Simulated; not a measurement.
# OClH, a composed functional: a self-consistent calculation at fixed positions

Program: an electronic-structure code (development build), plane waves with its own PAW datasets. The system is an isolated atom, molecule or cluster in a periodic box.

## Input

Lengths are in Å, energies in eV and positions fractional. Keys for the starting density, mixing and convergence are left out.

```yaml
crystal:
  lattice:
    - [11.490007, 0.0, 0.0]
    - [0.0, 12.722903, 0.0]
    - [0.0, 0.0, 12.359891]
  atoms:
    - { symbol: O, position: [0.477967162, 0.504373074, 0.555671983] }
    - { symbol: Cl, position: [0.522032838, 0.431650393, 0.444328017] }
    - { symbol: H, position: [0.519941919, 0.568349607, 0.541530468] }
kpoints:
  mp_grid: { grid: [1, 1, 1], shift: [0.0, 0.0, 0.0] }
magnetization:
  spin_polarized: false
scf:
  occupations: { method: cold, width: 0.1913 }
  lower_state_search: "off"
hamiltonian:
  pseudopotentials: { kind: paw }
  xc: { exchange: r2scan, correlation: pbe }
basis:
  ecutwfc: 500
```

## Result

- Free energy: -1666.3177 eV per cell, -555.4392 eV per atom (its zero depends on the PAW datasets)
- Energy extrapolated to zero smearing: -1666.3177 eV per cell
- Valence electrons: 14
- k-points at the start of the run: 1
- Spin: not polarised

Electrons near each atom are the smooth valence density's integral over a sphere (radii in Å: O 0.95, Cl 1.28, H 0.66). The spheres may overlap, only waves up to 11 Å⁻¹ are summed, and the values aren't ionic charges.

| Atom | Electrons |
|---|---|
| O 1 | 5.80 |
| Cl 2 | 6.32 |
| H 3 | 1.07 |

Long-wave Fourier components of the smooth valence density, as its integral over the cell times exp(-iG·r), in electrons:

| h k l | d, Å | Re | Im |
|---|---|---|---|
| 0 1 0 | 12.723 | -12.9 | -2.36 |
| 0 0 1 | 12.360 | -12.7 | -0.02 |
| 1 0 0 | 11.490 | -13.3 | 0.15 |
| 0 1 1 | 8.865 | 10.7 | 1.91 |
| 0 1 -1 | 8.865 | 12.8 | 2.32 |
| 1 1 0 | 8.527 | 12.7 | 2.15 |
| 1 -1 0 | 8.527 | 11.9 | -2.25 |
| 1 0 1 | 8.415 | 12.7 | -0.17 |
| 1 0 -1 | 8.415 | 11.6 | -0.09 |
| 1 1 1 | 7.019 | -11.1 | -1.80 |
| 1 1 -1 | 7.019 | -12.0 | -2.09 |
| 1 -1 1 | 7.019 | -12.3 | 2.36 |
| 1 -1 -1 | 7.019 | -9.40 | 1.66 |
| 0 2 0 | 6.362 | 10.1 | 3.70 |

This state isn't known to be the ground state.
